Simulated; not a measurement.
# S2KTi, a composed functional: a self-consistent calculation at fixed positions

Program: an electronic-structure code (development build), plane waves with its own PAW datasets. The cell is a known structure type with other elements put in, at an estimated volume. It was generated, and needn't be a real material.

## Input

Lengths are in Å, energies in eV and positions fractional. Keys for the starting density, mixing and convergence are left out.

```yaml
crystal:
  lattice:
    - [3.61160796, 0.0, 0.0]
    - [-1.80580447, 3.12774492, 0.0]
    - [0.0, -2.08515965, 7.04086879]
  atoms:
    - { symbol: S, position: [0.276, 0.552, 0.828] }
    - { symbol: S, position: [0.724, 0.448, 0.172] }
    - { symbol: K, position: [0.5, 0.0, 0.5] }
    - { symbol: Ti, position: [0.0, 0.0, 0.0] }
kpoints:
  mp_grid: { grid: [6, 6, 3], shift: [0.0, 0.0, 0.0] }
magnetization:
  spin_polarized: false
scf:
  occupations: { method: cold, width: 0.0142 }
  lower_state_search: "off"
hamiltonian:
  pseudopotentials: { kind: paw }
  xc: { exchange: rpw86, correlation: pbe }
basis:
  ecutwfc: 420
```

## Result

- Free energy: -5913.9570 eV per cell, -1478.4892 eV per atom (its zero depends on the PAW datasets)
- Energy extrapolated to zero smearing: -5913.9570 eV per cell
- Valence electrons: 33
- k-points at the start of the run: 34
- Spin: not polarised

Electrons near each atom are the smooth valence density's integral over a sphere (radii in Å: S 1.32, K 1.40, Ti 1.40). The spheres may overlap, only waves up to 11 Å⁻¹ are summed, and the values aren't ionic charges.

| Atom | Electrons |
|---|---|
| S 1 | 5.55 |
| S 2 | 5.55 |
| K 3 | 7.90 |
| Ti 4 | 11.17 |

Long-wave Fourier components of the smooth valence density, as its integral over the cell times exp(-iG·r), in electrons:

| h k l | d, Å | Re | Im |
|---|---|---|---|
| 0 0 1 | 7.041 | 7.84 | 0.00 |
| 0 0 2 | 3.520 | 9.92 | 0.00 |
| 1 0 0 | 3.094 | 1.34 | 0.00 |
| 1 -1 0 | 3.094 | 1.34 | 0.00 |
| 0 1 -1 | 3.094 | 1.34 | 0.00 |
| 1 0 -1 | 2.999 | 7.21 | 0.00 |
| 1 -1 1 | 2.999 | 7.21 | 0.00 |
| 0 1 0 | 2.999 | 7.21 | 0.00 |
| 1 0 1 | 2.691 | 14.7 | 0.00 |
| 0 1 -2 | 2.691 | 14.7 | 0.00 |
| 1 -1 -1 | 2.691 | 14.7 | 0.00 |
| 1 0 -2 | 2.514 | -0.64 | 0.00 |
| 1 -1 2 | 2.514 | -0.64 | 0.00 |
| 0 1 1 | 2.514 | -0.64 | 0.00 |

This state isn't known to be the ground state.
